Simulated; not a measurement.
# F6VHf, r2SCAN: a self-consistent calculation at fixed positions

Program: an electronic-structure code (development build), plane waves with its own PAW datasets. The cell is strained, with displaced atoms. It was generated, and needn't be a real material.

## Input

Lengths are in Å, energies in eV and positions fractional. Keys for the starting density, mixing and convergence are left out.

```yaml
crystal:
  lattice:
    - [-0.043834, 4.019615, 4.077106]
    - [3.994321, 0.047503, 3.985769]
    - [4.035989, 3.969946, 0.005835]
  atoms:
    - { symbol: F, position: [0.258957, 0.235251, 0.761091] }
    - { symbol: F, position: [0.757398, 0.747077, 0.249388] }
    - { symbol: F, position: [0.757702, 0.245892, 0.227498] }
    - { symbol: F, position: [0.242904, 0.745289, 0.755988] }
    - { symbol: F, position: [0.238555, 0.754518, 0.235815] }
    - { symbol: F, position: [0.760247, 0.228771, 0.761371] }
    - { symbol: V, position: [0.473929, 0.508999, 0.529174] }
    - { symbol: Hf, position: [0.995152, 0.998921, 0.004546] }
kpoints:
  mp_grid: { grid: [4, 4, 4], shift: [0.0, 0.5, 0.5] }
magnetization:
  spin_polarized: false
scf:
  occupations: { method: fermi_dirac }
  lower_state_search: "off"
hamiltonian:
  pseudopotentials: { kind: paw }
  xc: r2scan
basis:
  ecutwfc: 500
```

## Result

- Free energy: -23517.4506 eV per cell, -2939.6813 eV per atom (its zero depends on the PAW datasets)
- Energy extrapolated to zero smearing: -23517.2708 eV per cell
- Valence electrons: 81
- k-points at the start of the run: 32
- Spin: not polarised

Electrons near each atom are the smooth valence density's integral over a sphere (radii in Å: F 0.96, V 1.40, Hf 1.40). The spheres may overlap, only waves up to 11 Å⁻¹ are summed, and the values aren't ionic charges.

| Atom | Electrons |
|---|---|
| F 1 | 6.81 |
| F 2 | 6.80 |
| F 3 | 6.81 |
| F 4 | 6.83 |
| F 5 | 6.84 |
| F 6 | 6.84 |
| V 7 | 12.39 |
| Hf 8 | 24.96 |

Long-wave Fourier components of the smooth valence density, as its integral over the cell times exp(-iG·r), in electrons:

| h k l | d, Å | Re | Im |
|---|---|---|---|
| 1 0 0 | 4.703 | 12.4 | -1.02 |
| 1 1 1 | 4.636 | 12.2 | 1.06 |
| 0 0 1 | 4.626 | 13.6 | 1.31 |
| 0 1 0 | 4.563 | 12.3 | 0.80 |
| 0 1 1 | 4.036 | 42.0 | -2.72 |
| 1 1 0 | 4.027 | 42.0 | 2.76 |
| 1 0 1 | 3.970 | 42.0 | -0.73 |
| 1 0 -1 | 2.881 | 13.8 | 4.53 |
| 2 1 1 | 2.862 | 14.2 | 2.32 |
| 1 -1 0 | 2.831 | 13.9 | 1.88 |
| 1 1 2 | 2.830 | 14.0 | -5.24 |
| 1 2 1 | 2.821 | 13.9 | -0.98 |
| 0 1 -1 | 2.793 | 14.0 | -0.05 |
| 2 1 0 | 2.457 | 9.29 | -0.86 |

This state isn't known to be the ground state.
